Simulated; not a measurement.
# PrSi2Rh2, a composed functional: a self-consistent calculation at fixed positions

Program: an electronic-structure code (development build), plane waves with its own PAW datasets. The cell is a known structure type with other elements put in, at an estimated volume. It was generated, and needn't be a real material.

## Input

Lengths are in Å, energies in eV and positions fractional. Keys for the starting density, mixing and convergence are left out.

```yaml
crystal:
  lattice:
    - [0.0, 4.12020104, 0.0]
    - [4.12020104, 0.0, 0.0]
    - [2.06010052, 2.06010052, -5.06975874]
  atoms:
    - { symbol: Pr, position: [0.0, 0.0, 0.0] }
    - { symbol: Si, position: [0.375, 0.375, 0.25] }
    - { symbol: Si, position: [0.625, 0.625, 0.75] }
    - { symbol: Rh, position: [0.75, 0.25, 0.5] }
    - { symbol: Rh, position: [0.25, 0.75, 0.5] }
kpoints:
  mp_grid: { grid: [5, 5, 4], shift: [0.5, 0.5, 0.0] }
magnetization:
  spin_polarized: false
scf:
  occupations: { method: fermi_dirac }
  lower_state_search: "off"
hamiltonian:
  pseudopotentials: { kind: paw }
  xc: { exchange: { pbe: 0.61, rpbe: 0.39 }, correlation: lyp }
basis:
  ecutwfc: 420
```

## Result

- Free energy: -21017.9522 eV per cell, -4203.5904 eV per atom (its zero depends on the PAW datasets)
- Energy extrapolated to zero smearing: -21017.7405 eV per cell
- Valence electrons: 55
- k-points at the start of the run: 33
- Spin: not polarised

Electrons near each atom are the smooth valence density's integral over a sphere (radii in Å: Pr 1.40, Si 1.40, Rh 1.40). The spheres may overlap, only waves up to 11 Å⁻¹ are summed, and the values aren't ionic charges.

| Atom | Electrons |
|---|---|
| Pr 1 | 10.44 |
| Si 2 | 3.80 |
| Si 3 | 3.80 |
| Rh 4 | 16.53 |
| Rh 5 | 16.53 |

Long-wave Fourier components of the smooth valence density, as its integral over the cell times exp(-iG·r), in electrons:

| h k l | d, Å | Re | Im |
|---|---|---|---|
| 0 0 1 | 5.070 | -19.3 | 0.00 |
| 0 1 0 | 3.817 | 4.84 | 0.00 |
| 0 1 1 | 3.817 | 4.84 | 0.00 |
| 1 0 0 | 3.817 | 4.84 | 0.00 |
| 1 0 1 | 3.817 | 4.84 | 0.00 |
| 1 1 1 | 2.913 | -13.6 | 0.00 |
| 1 -1 0 | 2.913 | -13.6 | 0.00 |
| 0 1 2 | 2.613 | 5.45 | 0.00 |
| 0 1 -1 | 2.613 | 5.45 | 0.00 |
| 1 0 2 | 2.613 | 5.45 | 0.00 |
| 1 0 -1 | 2.613 | 5.45 | 0.00 |
| 0 0 2 | 2.535 | 21.1 | 0.00 |
| 1 1 0 | 2.526 | 22.3 | 0.00 |
| 1 1 2 | 2.526 | 22.3 | 0.00 |

This state isn't known to be the ground state.
